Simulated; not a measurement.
# Os4As8, r2SCAN: a self-consistent calculation at fixed positions

Program: an electronic-structure code (development build), plane waves with its own PAW datasets. The cell is a known structure type with other elements put in, at an estimated volume. It was generated, and needn't be a real material.

## Input

Lengths are in Å, energies in eV and positions fractional. Keys for the starting density, mixing and convergence are left out.

```yaml
crystal:
  lattice:
    - [5.59305602, 0.0, 0.0]
    - [0.0, 5.59305602, 0.0]
    - [0.0, 0.0, 5.59305602]
  atoms:
    - { symbol: Os, position: [0.0, 0.0, 0.0] }
    - { symbol: Os, position: [0.5, 0.0, 0.5] }
    - { symbol: Os, position: [0.5, 0.5, 0.0] }
    - { symbol: Os, position: [0.0, 0.5, 0.5] }
    - { symbol: As, position: [0.382, 0.382, 0.382] }
    - { symbol: As, position: [0.118, 0.618, 0.882] }
    - { symbol: As, position: [0.882, 0.118, 0.618] }
    - { symbol: As, position: [0.618, 0.882, 0.118] }
    - { symbol: As, position: [0.618, 0.618, 0.618] }
    - { symbol: As, position: [0.882, 0.382, 0.118] }
    - { symbol: As, position: [0.118, 0.882, 0.382] }
    - { symbol: As, position: [0.382, 0.118, 0.882] }
kpoints:
  mp_grid: { grid: [3, 3, 3], shift: [0.5, 0.5, 0.5] }
magnetization:
  spin_polarized: false
scf:
  occupations: { method: fermi_dirac }
  lower_state_search: "off"
hamiltonian:
  pseudopotentials: { kind: paw }
  xc: r2scan
basis:
  ecutwfc: 500
```

## Result

- Free energy: -84499.5718 eV per cell, -7041.6310 eV per atom (its zero depends on the PAW datasets)
- Energy extrapolated to zero smearing: -84499.4253 eV per cell
- Valence electrons: 184
- k-points at the start of the run: 4
- Spin: not polarised

Electrons near each atom are the smooth valence density's integral over a sphere (radii in Å: Os 1.40, As 1.40). The spheres may overlap, only waves up to 11 Å⁻¹ are summed, and the values aren't ionic charges.

| Atom | Electrons |
|---|---|
| Os 1 | 15.75 |
| Os 2 | 15.75 |
| Os 3 | 15.75 |
| Os 4 | 15.75 |
| As 5 | 14.92 |
| As 6 | 14.92 |
| As 7 | 14.92 |
| As 8 | 14.92 |
| As 9 | 14.92 |
| As 10 | 14.92 |
| As 11 | 14.92 |
| As 12 | 14.92 |

Long-wave Fourier components of the smooth valence density, as the integral over the cell of the density times exp(-iG·r), in electrons:

| h k l | d, Å | Re | Im |
|---|---|---|---|
| 1 1 1 | 3.229 | 5.69 | 0.00 |
| 1 1 -1 | 3.229 | 5.69 | 0.00 |
| 1 -1 1 | 3.229 | 5.69 | 0.00 |
| 1 -1 -1 | 3.229 | 5.69 | 0.00 |
| 0 0 2 | 2.796 | 40.9 | 0.00 |
| 0 2 0 | 2.796 | 40.9 | 0.00 |
| 2 0 0 | 2.796 | 40.9 | 0.00 |
| 0 2 1 | 2.501 | 47.4 | 0.00 |
| 0 2 -1 | 2.501 | -47.4 | 0.00 |
| 1 0 2 | 2.501 | 47.4 | 0.00 |
| 1 0 -2 | 2.501 | -47.4 | 0.00 |
| 2 1 0 | 2.501 | 47.4 | 0.00 |
| 2 -1 0 | 2.501 | -47.4 | 0.00 |
| 1 1 2 | 2.283 | -32.3 | 0.00 |

This state isn't known to be the ground state.
